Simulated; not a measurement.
# Co2O4, PBE +U: a self-consistent calculation at fixed positions

Program: an electronic-structure code (development build), plane waves with its own PAW datasets. The cell is a known structure type with other elements put in, at an estimated volume. It was generated, and needn't be a real material.

## Input

Lengths are in Å, energies in eV and positions fractional. Keys for the starting density, mixing and convergence are left out.

```yaml
crystal:
  lattice:
    - [4.53230701, 0.0, 0.0]
    - [0.0, 4.53230701, 0.0]
    - [0.0, 0.0, 2.97931961]
  atoms:
    - { symbol: Co, position: [0.0, 0.0, 0.0], spin: 5.0 }
    - { symbol: Co, position: [0.5, 0.5, 0.5], spin: 5.0 }
    - { symbol: O, position: [0.304, 0.304, 0.0] }
    - { symbol: O, position: [0.696, 0.696, 0.0] }
    - { symbol: O, position: [0.804, 0.196, 0.5] }
    - { symbol: O, position: [0.196, 0.804, 0.5] }
kpoints:
  mp_grid: { grid: [4, 4, 6], shift: [0.0, 0.0, 0.0] }
magnetization:
  spin_polarized: true
scf:
  occupations: { method: fermi_dirac }
hamiltonian:
  pseudopotentials: { kind: paw }
  xc: pbe
  hubbard:
    projectors: all-electron-ortho-atomic
    sites: [{ species: Co, l: d, u_eff: 4.77 }]
basis:
  ecutwfc: 420
```

## Result

- Free energy: -12510.9088 eV per cell, -2085.1515 eV per atom (its zero depends on the PAW datasets)
- Energy extrapolated to zero smearing: -12510.8402 eV per cell
- Valence electrons: 58
- k-points at the start of the run: 52 (the crystal's symmetry wasn't imposed)
- Spin: collinear
- Total spin moment of the cell: about 2.0 μB

Electrons near each atom are the smooth valence density's integral over a sphere (radii in Å: Co 1.39, O 0.95). The spheres may overlap, only waves up to 11 Å⁻¹ are summed, and the values aren't ionic charges. The spin moments are the program's own, from other spheres that don't overlap.

| Atom | Electrons | Spin moment, μB |
|---|---|---|
| Co 1 | 17.27 | 1.79 |
| Co 2 | 17.27 | 1.79 |
| O 3 | 5.55 | -0.42 |
| O 4 | 5.55 | -0.42 |
| O 5 | 5.55 | -0.42 |
| O 6 | 5.55 | -0.42 |

Long-wave Fourier components of the smooth valence density, as the integral over the cell of the density times exp(-iG·r), in electrons:

| h k l | d, Å | Re | Im |
|---|---|---|---|
| 1 1 0 | 3.205 | 27.4 | 0.00 |
| 1 -1 0 | 3.205 | 27.4 | 0.00 |
| 0 1 1 | 2.490 | 17.2 | 0.00 |
| 0 1 -1 | 2.490 | 17.2 | 0.00 |
| 1 0 1 | 2.490 | 17.2 | 0.00 |
| 1 0 -1 | 2.490 | 17.2 | 0.00 |
| 0 2 0 | 2.266 | 10.3 | 0.00 |
| 2 0 0 | 2.266 | 10.3 | 0.00 |
| 1 1 1 | 2.182 | -11.8 | 0.00 |
| 1 1 -1 | 2.182 | -11.8 | 0.00 |
| 1 -1 1 | 2.182 | 11.8 | 0.00 |
| 1 -1 -1 | 2.182 | 11.8 | 0.00 |
| 1 2 0 | 2.027 | 7.18 | 0.00 |
| 1 -2 0 | 2.027 | -7.18 | 0.00 |

This state isn't known to be the ground state.
